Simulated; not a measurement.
# Cl2B2N2H10, PBE: a self-consistent calculation at fixed positions

Program: an electronic-structure code (development build), plane waves with its own PAW datasets. The cell is strained, with displaced atoms. It was generated, and needn't be a real material.

## Input

Lengths are in Å, energies in eV and positions fractional. Keys for the starting density, mixing and convergence are left out.

```yaml
crystal:
  lattice:
    - [3.336413, 2.858064, 0.017813]
    - [3.4683, -3.007315, -0.012431]
    - [-0.006657, -0.042337, -8.369472]
  atoms:
    - { symbol: Cl, position: [0.669895, 0.347174, 0.142551] }
    - { symbol: Cl, position: [0.340807, 0.661434, 0.642101] }
    - { symbol: B, position: [0.876364, 0.144633, 0.965302] }
    - { symbol: B, position: [0.156559, 0.832279, 0.458059] }
    - { symbol: "N", position: [0.115314, 0.885246, 0.063024] }
    - { symbol: "N", position: [0.917286, 0.085266, 0.536713] }
    - { symbol: H, position: [0.973797, 0.319912, 0.90521] }
    - { symbol: H, position: [0.045971, 0.633478, 0.40433] }
    - { symbol: H, position: [0.714402, 0.052709, 0.90756] }
    - { symbol: H, position: [0.282853, 0.995977, 0.412264] }
    - { symbol: H, position: [0.220863, 0.804475, 0.947275] }
    - { symbol: H, position: [0.775813, 0.173706, 0.452508] }
    - { symbol: H, position: [0.031323, 0.742864, 0.122438] }
    - { symbol: H, position: [0.977976, 0.232559, 0.613856] }
    - { symbol: H, position: [0.253644, 0.96375, 0.118457] }
    - { symbol: H, position: [0.74563, 0.005821, 0.614879] }
kpoints:
  mp_grid: { grid: [4, 4, 2], shift: [0.5, 0.0, 0.5] }
magnetization:
  spin_polarized: false
scf:
  occupations: { method: fermi_dirac }
  lower_state_search: "off"
hamiltonian:
  pseudopotentials: { kind: paw }
  xc: pbe
basis:
  ecutwfc: 420
```

## Result

- Free energy: -3401.7160 eV per cell, -212.6073 eV per atom (its zero depends on the PAW datasets)
- Energy extrapolated to zero smearing: -3401.7160 eV per cell
- Valence electrons: 40
- k-points at the start of the run: 16
- Spin: not polarised

Electrons near each atom are the smooth valence density's integral over a sphere (radii in Å: Cl 1.28, B 1.15, N 1.02, H 0.66). The spheres may overlap, only waves up to 11 Å⁻¹ are summed, and the values aren't ionic charges.

| Atom | Electrons |
|---|---|
| Cl 1 | 6.31 |
| Cl 2 | 6.35 |
| B 3 | 3.82 |
| B 4 | 3.84 |
| N 5 | 5.68 |
| N 6 | 5.59 |
| H 7 | 0.89 |
| H 8 | 0.81 |
| H 9 | 0.98 |
| H 10 | 0.92 |
| H 11 | 0.78 |
| H 12 | 1.02 |
| H 13 | 1.11 |
| H 14 | 0.98 |
| H 15 | 1.26 |
| H 16 | 0.82 |

Long-wave Fourier components of the smooth valence density, as its integral over the cell times exp(-iG·r), in electrons:

| h k l | d, Å | Re | Im |
|---|---|---|---|
| 0 0 1 | 8.369 | -0.27 | -0.91 |
| 0 1 0 | 4.540 | 6.18 | 0.72 |
| 1 0 0 | 4.345 | 7.00 | -0.89 |
| 0 0 2 | 4.185 | 10.6 | -11.4 |
| 0 1 1 | 4.002 | -2.88 | -2.77 |
| 0 1 -1 | 3.980 | 1.76 | -2.70 |
| 1 0 -1 | 3.870 | -2.43 | 3.25 |
| 1 0 1 | 3.842 | 2.14 | 2.11 |
| 1 1 0 | 3.400 | 19.8 | -0.58 |
| 1 1 -1 | 3.152 | 0.33 | -0.13 |
| 1 1 1 | 3.148 | -0.03 | -1.08 |
| 0 1 2 | 3.087 | 8.84 | 1.10 |
| 0 1 -2 | 3.067 | 6.32 | -1.31 |
| 1 0 -2 | 3.027 | 8.00 | -1.57 |

This state isn't known to be the ground state.
